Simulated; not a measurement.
# Cs2PdC2, a composed functional: a self-consistent calculation at fixed positions

Program: an electronic-structure code (development build), plane waves with its own PAW datasets. The cell is disordered. It was generated, and needn't be a real material.

## Input

Lengths are in Å, energies in eV and positions fractional. Keys for the starting density, mixing and convergence are left out.

```yaml
crystal:
  lattice:
    - [6.078974, -0.056576, 0.886016]
    - [-1.358163, 5.512734, 0.216766]
    - [0.022766, 0.261289, 4.803794]
  atoms:
    - { symbol: Cs, position: [0.129557, 0.958382, 0.673881] }
    - { symbol: Cs, position: [0.690923, 0.267021, 0.104201] }
    - { symbol: Pd, position: [0.248678, 0.515844, 0.094311] }
    - { symbol: C, position: [0.006892, 0.439198, 0.544449] }
    - { symbol: C, position: [0.597142, 0.848312, 0.574284] }
kpoints:
  mp_grid: { grid: [3, 4, 4], shift: [0.0, 0.0, 0.0] }
magnetization:
  spin_polarized: false
scf:
  occupations: { method: methfessel_paxton, width: 0.1324 }
  lower_state_search: "off"
hamiltonian:
  pseudopotentials: { kind: paw }
  xc: { exchange: rpbe, correlation: lyp }
basis:
  ecutwfc: 420
```

## Result

- Free energy: -18823.7251 eV per cell, -3764.7450 eV per atom (its zero depends on the PAW datasets)
- Energy extrapolated to zero smearing: -18823.7242 eV per cell
- Valence electrons: 44
- k-points at the start of the run: 26
- Spin: not polarised

Electrons near each atom are the smooth valence density's integral over a sphere (radii in Å: Cs 1.40, Pd 1.40, C 1.06). The spheres may overlap, only waves up to 11 Å⁻¹ are summed, and the values aren't ionic charges.

| Atom | Electrons |
|---|---|
| Cs 1 | 6.71 |
| Cs 2 | 6.72 |
| Pd 3 | 16.99 |
| C 4 | 3.14 |
| C 5 | 3.06 |

Long-wave Fourier components of the smooth valence density, as its integral over the cell times exp(-iG·r), in electrons:

| h k l | d, Å | Re | Im |
|---|---|---|---|
| 1 0 0 | 5.871 | 2.86 | -12.7 |
| 0 1 0 | 5.469 | -11.6 | -1.46 |
| 0 0 1 | 4.717 | 8.17 | -4.44 |
| 1 -1 0 | 4.641 | -6.86 | 12.1 |
| 1 0 1 | 4.040 | -6.29 | -4.34 |
| 0 1 1 | 3.827 | -16.3 | 7.74 |
| 1 1 0 | 3.570 | 3.38 | 10.2 |
| 1 0 -1 | 3.398 | 0.49 | -10.7 |
| 0 1 -1 | 3.362 | -8.43 | -13.7 |
| 1 -1 1 | 3.356 | 5.14 | 10.9 |
| 1 -1 -1 | 3.263 | -9.53 | 3.73 |
| 1 1 1 | 3.153 | 15.7 | 11.3 |
| 2 0 0 | 2.936 | -10.8 | -7.23 |
| 2 -1 0 | 2.918 | 9.44 | -4.01 |

This state isn't known to be the ground state.
